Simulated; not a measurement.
# Mn4Ge4Ho4, PBE: a self-consistent calculation at fixed positions

Program: an electronic-structure code (development build), plane waves with its own PAW datasets. The cell is a slab in vacuum. It was generated, and needn't be a real material.

## Input

Lengths are in Å, energies in eV and positions fractional. Keys for the starting density, mixing and convergence are left out.

```yaml
crystal:
  lattice:
    - [7.015624, 0.0, 0.0]
    - [-0.001193, -8.11676, 0.0]
    - [0.0, 0.0, 14.891053]
  atoms:
    - { symbol: Mn, position: [0.144128, 0.043761, 0.059997] }
    - { symbol: Mn, position: [0.346673, 0.549257, 0.197503] }
    - { symbol: Mn, position: [0.641415, 0.39596, 0.070184] }
    - { symbol: Mn, position: [0.884525, 0.943223, 0.205814] }
    - { symbol: Ge, position: [0.295212, 0.404237, 0.060511] }
    - { symbol: Ge, position: [0.205696, 0.891448, 0.19746] }
    - { symbol: Ge, position: [0.773825, 0.110212, 0.075907] }
    - { symbol: Ge, position: [0.736375, 0.594639, 0.203474] }
    - { symbol: Ho, position: [0.029383, 0.656664, 0.075092] }
    - { symbol: Ho, position: [0.491863, 0.187604, 0.217703] }
    - { symbol: Ho, position: [0.513769, 0.814924, 0.073885] }
    - { symbol: Ho, position: [0.97151, 0.333579, 0.210995] }
kpoints:
  mp_grid: { grid: [3, 3, 1], shift: [0.5, 0.5, 0.0] }
magnetization:
  spin_polarized: false
scf:
  occupations: { method: fermi_dirac }
  lower_state_search: "off"
hamiltonian:
  pseudopotentials: { kind: paw }
  xc: pbe
basis:
  ecutwfc: 420
```

## Result

- Free energy: -78034.3487 eV per cell, -6502.8624 eV per atom (its zero depends on the PAW datasets)
- Energy extrapolated to zero smearing: -78032.6736 eV per cell
- Valence electrons: 200
- k-points at the start of the run: 5
- Spin: not polarised

Electrons near each atom are the smooth valence density's integral over a sphere (radii in Å: Mn 1.40, Ge 1.40, Ho 1.40). The spheres may overlap, only waves up to 11 Å⁻¹ are summed, and the values aren't ionic charges.

| Atom | Electrons |
|---|---|
| Mn 1 | 14.13 |
| Mn 2 | 14.25 |
| Mn 3 | 14.31 |
| Mn 4 | 14.30 |
| Ge 5 | 13.00 |
| Ge 6 | 13.09 |
| Ge 7 | 12.99 |
| Ge 8 | 12.92 |
| Ho 9 | 18.99 |
| Ho 10 | 18.92 |
| Ho 11 | 18.92 |
| Ho 12 | 18.98 |

Long-wave Fourier components of the smooth valence density, as the integral over the cell of the density times exp(-iG·r), in electrons:

| h k l | d, Å | Re | Im |
|---|---|---|---|
| 0 0 1 | 14.891 | 115 | -136 |
| 0 1 0 | 8.117 | -4.66 | -4.11 |
| 0 0 2 | 7.446 | -20.0 | -119 |
| 0 1 1 | 7.127 | -8.71 | 7.51 |
| 0 1 -1 | 7.127 | 3.43 | 0.49 |
| 1 0 0 | 7.016 | 2.56 | -0.96 |
| 1 0 1 | 6.346 | 1.88 | -6.35 |
| 1 0 -1 | 6.346 | -2.00 | 0.27 |
| 0 1 2 | 5.487 | 6.14 | 14.4 |
| 0 1 -2 | 5.487 | -3.70 | 7.40 |
| 1 -1 0 | 5.308 | -2.14 | -5.25 |
| 1 1 0 | 5.307 | 15.1 | 6.57 |
| 1 0 2 | 5.106 | -4.66 | -6.78 |
| 1 0 -2 | 5.106 | -4.22 | -3.72 |

This state isn't known to be the ground state. Spin polarisation was switched off, and a magnetic state may lie much lower.
